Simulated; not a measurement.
# Co4Dy2Si4, PBE: a self-consistent calculation at fixed positions

Program: an electronic-structure code (development build), plane waves with its own PAW datasets. The cell is a known structure type with other elements put in, at an estimated volume. It was generated, and needn't be a real material.

## Input

Lengths are in Å, energies in eV and positions fractional. Keys for the starting density, mixing and convergence are left out.

```yaml
crystal:
  lattice:
    - [0.0, 4.06215883, 0.0]
    - [4.06215883, 0.0, 0.0]
    - [4.06215883, 4.06215883, -9.30021206]
  atoms:
    - { symbol: Co, position: [0.75, 0.25, 0.25] }
    - { symbol: Co, position: [0.75, 0.25, 0.75] }
    - { symbol: Co, position: [0.25, 0.75, 0.25] }
    - { symbol: Co, position: [0.25, 0.75, 0.75] }
    - { symbol: Dy, position: [0.0, 0.0, 0.0] }
    - { symbol: Dy, position: [0.0, 0.0, 0.5] }
    - { symbol: Si, position: [0.375, 0.375, 0.125] }
    - { symbol: Si, position: [0.375, 0.375, 0.625] }
    - { symbol: Si, position: [0.625, 0.625, 0.375] }
    - { symbol: Si, position: [0.625, 0.625, 0.875] }
kpoints:
  mp_grid: { grid: [5, 5, 2], shift: [0.5, 0.5, 0.0] }
magnetization:
  spin_polarized: true
scf:
  occupations: { method: fermi_dirac }
hamiltonian:
  pseudopotentials: { kind: paw }
  xc: pbe
basis:
  ecutwfc: 420
```

## Result

- Free energy: -44266.0498 eV per cell, -4426.6050 eV per atom (its zero depends on the PAW datasets)
- Energy extrapolated to zero smearing: -44265.8185 eV per cell
- Valence electrons: 124
- k-points at the start of the run: 26 (the crystal's symmetry wasn't imposed)
- Spin: collinear
- Total spin moment of the cell: about 10.9 μB

Electrons near each atom are the smooth valence density's integral over a sphere (radii in Å: Co 1.39, Dy 1.40, Si 1.40). The spheres may overlap, only waves up to 11 Å⁻¹ are summed, and the values aren't ionic charges. The spin moments are the program's own, from other spheres that don't overlap.

| Atom | Electrons | Spin moment, μB |
|---|---|---|
| Co 1 | 16.88 | 0.37 |
| Co 2 | 16.88 | 0.37 |
| Co 3 | 16.88 | 0.37 |
| Co 4 | 16.88 | 0.37 |
| Dy 5 | 17.81 | 4.75 |
| Dy 6 | 17.81 | 4.75 |
| Si 7 | 3.74 | -0.01 |
| Si 8 | 3.74 | -0.01 |
| Si 9 | 3.74 | -0.01 |
| Si 10 | 3.74 | -0.01 |

Long-wave Fourier components of the smooth valence density, as its integral over the cell times exp(-iG·r), in electrons:

| h k l | d, Å | Re | Im |
|---|---|---|---|
| 0 0 2 | 4.650 | -27.5 | 0.00 |
| 0 1 0 | 3.723 | 23.8 | 0.00 |
| 0 1 2 | 3.723 | 23.8 | 0.00 |
| 1 0 0 | 3.723 | 23.8 | 0.00 |
| 1 0 2 | 3.723 | 23.8 | 0.00 |
| 1 1 2 | 2.872 | -21.3 | 0.00 |
| 1 -1 0 | 2.872 | -21.3 | 0.00 |
| 0 1 4 | 2.464 | 22.8 | 0.00 |
| 0 1 -2 | 2.464 | 22.8 | 0.00 |
| 1 0 4 | 2.464 | 22.8 | 0.00 |
| 1 0 -2 | 2.464 | 22.8 | 0.00 |
| 1 1 0 | 2.444 | 65.8 | 0.00 |
| 1 1 4 | 2.444 | 65.8 | 0.00 |
| 1 -1 2 | 2.444 | 65.8 | 0.00 |

This state isn't known to be the ground state. An open f shell has many self-consistent states, and a run often ends in a higher one.
